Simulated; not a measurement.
# BeBiK2F12, r2SCAN: a self-consistent calculation at fixed positions

Program: an electronic-structure code (development build), plane waves with its own PAW datasets. The cell is a crystal's, with a point defect. It was generated, and needn't be a real material.

## Input

Lengths are in Å, energies in eV and positions fractional. Keys for the starting density, mixing and convergence are left out.

```yaml
crystal:
  lattice:
    - [5.06634, 0.003786, -0.065851]
    - [0.003786, 5.066615, -0.025133]
    - [-0.126357, -0.048226, 9.88301]
  atoms:
    - { symbol: Be, position: [0.03102, 0.032011, 0.259705] }
    - { symbol: Bi, position: [0.944353, 0.042949, 0.749608] }
    - { symbol: K, position: [0.526192, 0.528134, 0.999092] }
    - { symbol: K, position: [0.555457, 0.449457, 0.491628] }
    - { symbol: F, position: [0.326861, 0.714855, 0.263397] }
    - { symbol: F, position: [0.681062, 0.718245, 0.74075] }
    - { symbol: F, position: [0.721301, 0.32043, 0.246677] }
    - { symbol: F, position: [0.30818, 0.281404, 0.747551] }
    - { symbol: F, position: [0.235324, 0.122604, 0.109437] }
    - { symbol: F, position: [0.100338, 0.749068, 0.874611] }
    - { symbol: F, position: [0.753848, 0.792162, 0.098473] }
    - { symbol: F, position: [0.879269, 0.251728, 0.880659] }
    - { symbol: F, position: [0.67182, 0.076447, 0.614927] }
    - { symbol: F, position: [0.851745, 0.735203, 0.390838] }
    - { symbol: F, position: [0.306944, 0.84418, 0.606476] }
    - { symbol: F, position: [0.118686, 0.276846, 0.3934] }
kpoints:
  mp_grid: { grid: [4, 4, 2], shift: [0.0, 0.0, 0.0] }
magnetization:
  spin_polarized: false
scf:
  occupations: { method: cold, width: 0.1324 }
  lower_state_search: "off"
hamiltonian:
  pseudopotentials: { kind: paw }
  xc: r2scan
basis:
  ecutwfc: 500
```

## Result

- Free energy: -25294.7654 eV per cell, -1580.9228 eV per atom (its zero depends on the PAW datasets)
- Energy extrapolated to zero smearing: -25294.7818 eV per cell
- Valence electrons: 119
- k-points at the start of the run: 20
- Spin: not polarised

Electrons near each atom are the smooth valence density's integral over a sphere (radii in Å: Be 1.31, Bi 1.40, K 1.40, F 0.96). The spheres may overlap, only waves up to 11 Å⁻¹ are summed, and the values aren't ionic charges.

| Atom | Electrons |
|---|---|
| Be 1 | 1.36 |
| Bi 2 | 13.58 |
| K 3 | 8.03 |
| K 4 | 7.92 |
| F 5 | 6.45 |
| F 6 | 6.66 |
| F 7 | 6.48 |
| F 8 | 6.63 |
| F 9 | 6.55 |
| F 10 | 6.66 |
| F 11 | 6.57 |
| F 12 | 6.93 |
| F 13 | 6.75 |
| F 14 | 6.50 |
| F 15 | 6.52 |
| F 16 | 6.58 |

Long-wave Fourier components of the smooth valence density, as its integral over the cell times exp(-iG·r), in electrons:

| h k l | d, Å | Re | Im |
|---|---|---|---|
| 0 0 1 | 9.880 | -1.53 | 13.0 |
| 0 1 0 | 5.066 | 5.13 | 0.66 |
| 1 0 0 | 5.065 | 2.56 | 8.54 |
| 0 0 2 | 4.940 | -14.8 | 1.09 |
| 1 0 -1 | 4.555 | 7.82 | -6.31 |
| 0 1 -1 | 4.526 | -3.25 | -12.3 |
| 0 1 1 | 4.490 | 1.15 | 16.1 |
| 1 0 1 | 4.461 | 2.19 | 6.04 |
| 1 1 0 | 3.584 | 14.0 | -6.84 |
| 1 0 -2 | 3.583 | -10.2 | -20.1 |
| 1 -1 0 | 3.580 | 20.2 | 2.38 |
| 0 1 -2 | 3.554 | -14.5 | 18.8 |
| 0 1 2 | 3.520 | -8.82 | -13.5 |
| 1 0 2 | 3.492 | -10.5 | 20.0 |

This state isn't known to be the ground state.
